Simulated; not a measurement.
# PbY3Cu4Mg2, a composed functional: a self-consistent calculation at fixed positions

Program: an electronic-structure code (development build), plane waves with its own PAW datasets. The cell is a crystal's, with a point defect. It was generated, and needn't be a real material.

## Input

Lengths are in Å, energies in eV and positions fractional. Keys for the starting density, mixing and convergence are left out.

```yaml
crystal:
  lattice:
    - [7.584647, -0.00127, 0.003004]
    - [-0.00127, 7.639765, -0.050583]
    - [0.001473, -0.024812, 3.734205]
  atoms:
    - { symbol: Pb, position: [0.162266, 0.675145, 0.563443] }
    - { symbol: "Y", position: [0.310504, 0.194769, 0.485644] }
    - { symbol: "Y", position: [0.8338, 0.321677, 0.543408] }
    - { symbol: "Y", position: [0.660904, 0.785785, 0.539331] }
    - { symbol: Cu, position: [0.405201, 0.850058, 0.011624] }
    - { symbol: Cu, position: [0.145578, 0.37748, 0.976543] }
    - { symbol: Cu, position: [0.621563, 0.123529, 0.034515] }
    - { symbol: Cu, position: [0.86503, 0.641291, 0.020884] }
    - { symbol: Mg, position: [0.004567, 0.976168, 0.009517] }
    - { symbol: Mg, position: [0.524012, 0.507521, 0.015155] }
kpoints:
  mp_grid: { grid: [3, 3, 5], shift: [0.5, 0.0, 0.5] }
magnetization:
  spin_polarized: false
scf:
  occupations: { method: gaussian, width: 0.1343 }
  lower_state_search: "off"
hamiltonian:
  pseudopotentials: { kind: paw }
  xc: { exchange: r2scan, correlation: pbe }
basis:
  ecutwfc: 500
```

## Result

- Free energy: -53871.9631 eV per cell, -5387.1963 eV per atom (its zero depends on the PAW datasets)
- Energy extrapolated to zero smearing: -53871.9356 eV per cell
- Valence electrons: 143
- k-points at the start of the run: 23
- Spin: not polarised

Electrons near each atom are the smooth valence density's integral over a sphere (radii in Å: Pb 1.40, Y 1.40, Cu 1.40, Mg 1.40). The spheres may overlap, only waves up to 11 Å⁻¹ are summed, and the values aren't ionic charges.

| Atom | Electrons |
|---|---|
| Pb 1 | 12.01 |
| Y 2 | 8.84 |
| Y 3 | 8.77 |
| Y 4 | 8.96 |
| Cu 5 | 18.52 |
| Cu 6 | 18.59 |
| Cu 7 | 18.43 |
| Cu 8 | 18.60 |
| Mg 9 | 8.87 |
| Mg 10 | 8.99 |

Long-wave Fourier components of the smooth valence density, as its integral over the cell times exp(-iG·r), in electrons:

| h k l | d, Å | Re | Im |
|---|---|---|---|
| 0 1 0 | 7.639 | -5.42 | 8.13 |
| 1 0 0 | 7.585 | -2.30 | -0.39 |
| 1 -1 0 | 5.383 | -18.9 | 3.47 |
| 1 1 0 | 5.381 | -24.2 | 2.71 |
| 0 2 0 | 3.820 | -12.9 | -2.57 |
| 2 0 0 | 3.792 | 0.70 | -7.51 |
| 0 0 1 | 3.734 | 51.1 | 0.78 |
| 1 -2 0 | 3.412 | -25.2 | 1.80 |
| 1 2 0 | 3.411 | 28.7 | 1.94 |
| 2 -1 0 | 3.397 | 33.1 | -5.88 |
| 2 1 0 | 3.396 | -14.8 | 9.31 |
| 0 1 -1 | 3.372 | 3.46 | 7.79 |
| 1 0 1 | 3.351 | -1.06 | 9.95 |
| 1 0 -1 | 3.349 | -10.6 | -1.15 |

This state isn't known to be the ground state.
